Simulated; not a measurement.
# C4O4, a composed functional: a self-consistent calculation at fixed positions

Program: an electronic-structure code (development build), plane waves with its own PAW datasets. The cell is strained, with displaced atoms. It was generated, and needn't be a real material.

## Input

Lengths are in Å, energies in eV and positions fractional. Keys for the starting density, mixing and convergence are left out.

```yaml
crystal:
  lattice:
    - [5.82887306, -0.05185813, -0.05459896]
    - [-0.05185813, 5.74584505, -0.01242748]
    - [-0.05459896, -0.01242748, 5.71658002]
  atoms:
    - { symbol: C, position: [0.95384676, 0.96355299, 0.95440219] }
    - { symbol: C, position: [0.54772702, 0.04299124, 0.45796928] }
    - { symbol: C, position: [0.45923083, 0.53816611, 0.04501663] }
    - { symbol: C, position: [0.04020883, 0.45661884, 0.54655369] }
    - { symbol: O, position: [0.06940441, 0.06562413, 0.072374] }
    - { symbol: O, position: [0.43271503, 0.93225282, 0.57554057] }
    - { symbol: O, position: [0.56297075, 0.43183763, 0.93779113] }
    - { symbol: O, position: [0.94293484, 0.56982389, 0.44062757] }
kpoints:
  mp_grid: { grid: [3, 3, 3], shift: [0.5, 0.5, 0.5] }
magnetization:
  spin_polarized: false
scf:
  occupations: { method: fermi_dirac, width: 0.0439 }
  lower_state_search: "off"
hamiltonian:
  pseudopotentials: { kind: paw }
  xc: { exchange: r2scan, correlation: pbesol }
basis:
  ecutwfc: 500
```

## Result

- Free energy: -3281.3102 eV per cell, -410.1638 eV per atom (its zero depends on the PAW datasets)
- Energy extrapolated to zero smearing: -3281.3102 eV per cell
- Valence electrons: 40
- k-points at the start of the run: 14
- Spin: not polarised

Electrons near each atom are the smooth valence density's integral over a sphere (radii in Å: C 1.06, O 0.95). The spheres may overlap, only waves up to 11 Å⁻¹ are summed, and the values aren't ionic charges.

| Atom | Electrons |
|---|---|
| C 1 | 4.89 |
| C 2 | 4.65 |
| C 3 | 5.12 |
| C 4 | 5.19 |
| O 5 | 6.08 |
| O 6 | 6.00 |
| O 7 | 6.16 |
| O 8 | 6.18 |

Long-wave Fourier components of the smooth valence density, as its integral over the cell times exp(-iG·r), in electrons:

| h k l | d, Å | Re | Im |
|---|---|---|---|
| 1 0 0 | 5.827 | 0.07 | -0.30 |
| 0 1 0 | 5.745 | 0.07 | -0.12 |
| 0 0 1 | 5.716 | 0.00 | 0.30 |
| 1 -1 0 | 4.128 | -0.04 | -4.20 |
| 1 0 -1 | 4.120 | -0.50 | 4.47 |
| 0 1 -1 | 4.061 | 0.28 | -4.77 |
| 1 1 0 | 4.055 | 0.10 | -3.96 |
| 0 1 1 | 4.043 | -0.14 | -4.67 |
| 1 0 1 | 4.042 | -0.71 | -4.37 |
| 1 -1 -1 | 3.363 | 22.8 | 1.36 |
| 1 1 -1 | 3.333 | 22.3 | -0.49 |
| 1 -1 1 | 3.331 | 22.6 | -1.65 |
| 1 1 1 | 3.282 | 22.4 | 0.02 |
| 2 0 0 | 2.914 | 18.7 | -0.32 |

This state isn't known to be the ground state.
